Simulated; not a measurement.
# C2Ge2Al2, PBE: a self-consistent calculation at fixed positions

Program: an electronic-structure code (development build), plane waves with its own PAW datasets. The cell is a known structure type with other elements put in, at an estimated volume. It was generated, and needn't be a real material.

## Input

Lengths are in Å, energies in eV and positions fractional. Keys for the starting density, mixing and convergence are left out.

```yaml
crystal:
  lattice:
    - [3.768984, 0.0, 0.0]
    - [0.0, 3.768984, 0.0]
    - [0.0, 0.0, 6.72244]
  atoms:
    - { symbol: C, position: [0.25, 0.25, 0.618] }
    - { symbol: C, position: [0.75, 0.75, 0.382] }
    - { symbol: Ge, position: [0.25, 0.25, 0.217] }
    - { symbol: Ge, position: [0.75, 0.75, 0.783] }
    - { symbol: Al, position: [0.75, 0.25, 0.0] }
    - { symbol: Al, position: [0.25, 0.75, 0.0] }
kpoints:
  mp_grid: { grid: [5, 5, 3], shift: [0.0, 0.0, 0.5] }
magnetization:
  spin_polarized: false
scf:
  occupations: { method: fermi_dirac, width: 0.1316 }
  lower_state_search: "off"
hamiltonian:
  pseudopotentials: { kind: paw }
  xc: pbe
basis:
  ecutwfc: 420
```

## Result

- Free energy: -10153.6781 eV per cell, -1692.2797 eV per atom (its zero depends on the PAW datasets)
- Energy extrapolated to zero smearing: -10153.5991 eV per cell
- Valence electrons: 42
- k-points at the start of the run: 12
- Spin: not polarised

Electrons near each atom are the smooth valence density's integral over a sphere (radii in Å: C 1.06, Ge 1.40, Al 1.40). The spheres may overlap, only waves up to 11 Å⁻¹ are summed, and the values aren't ionic charges.

| Atom | Electrons |
|---|---|
| C 1 | 3.00 |
| C 2 | 3.00 |
| Ge 3 | 13.15 |
| Ge 4 | 13.15 |
| Al 5 | 2.60 |
| Al 6 | 2.60 |

Long-wave Fourier components of the smooth valence density, as its integral over the cell times exp(-iG·r), in electrons:

| h k l | d, Å | Re | Im |
|---|---|---|---|
| 0 0 1 | 6.722 | 4.33 | 0.00 |
| 0 0 2 | 3.361 | -16.7 | 0.00 |
| 0 1 1 | 3.288 | -16.6 | 0.00 |
| 0 1 -1 | 3.288 | 16.6 | 0.00 |
| 1 0 1 | 3.288 | -16.6 | 0.00 |
| 1 0 -1 | 3.288 | 16.6 | 0.00 |
| 1 1 0 | 2.665 | -21.1 | 0.00 |
| 1 -1 0 | 2.665 | 21.1 | 0.00 |
| 0 1 2 | 2.509 | -10.4 | 0.00 |
| 0 1 -2 | 2.509 | 10.4 | 0.00 |
| 1 0 2 | 2.509 | -10.4 | 0.00 |
| 1 0 -2 | 2.509 | 10.4 | 0.00 |
| 1 1 1 | 2.478 | -1.02 | 0.00 |
| 1 1 -1 | 2.478 | -1.02 | 0.00 |

This state isn't known to be the ground state.
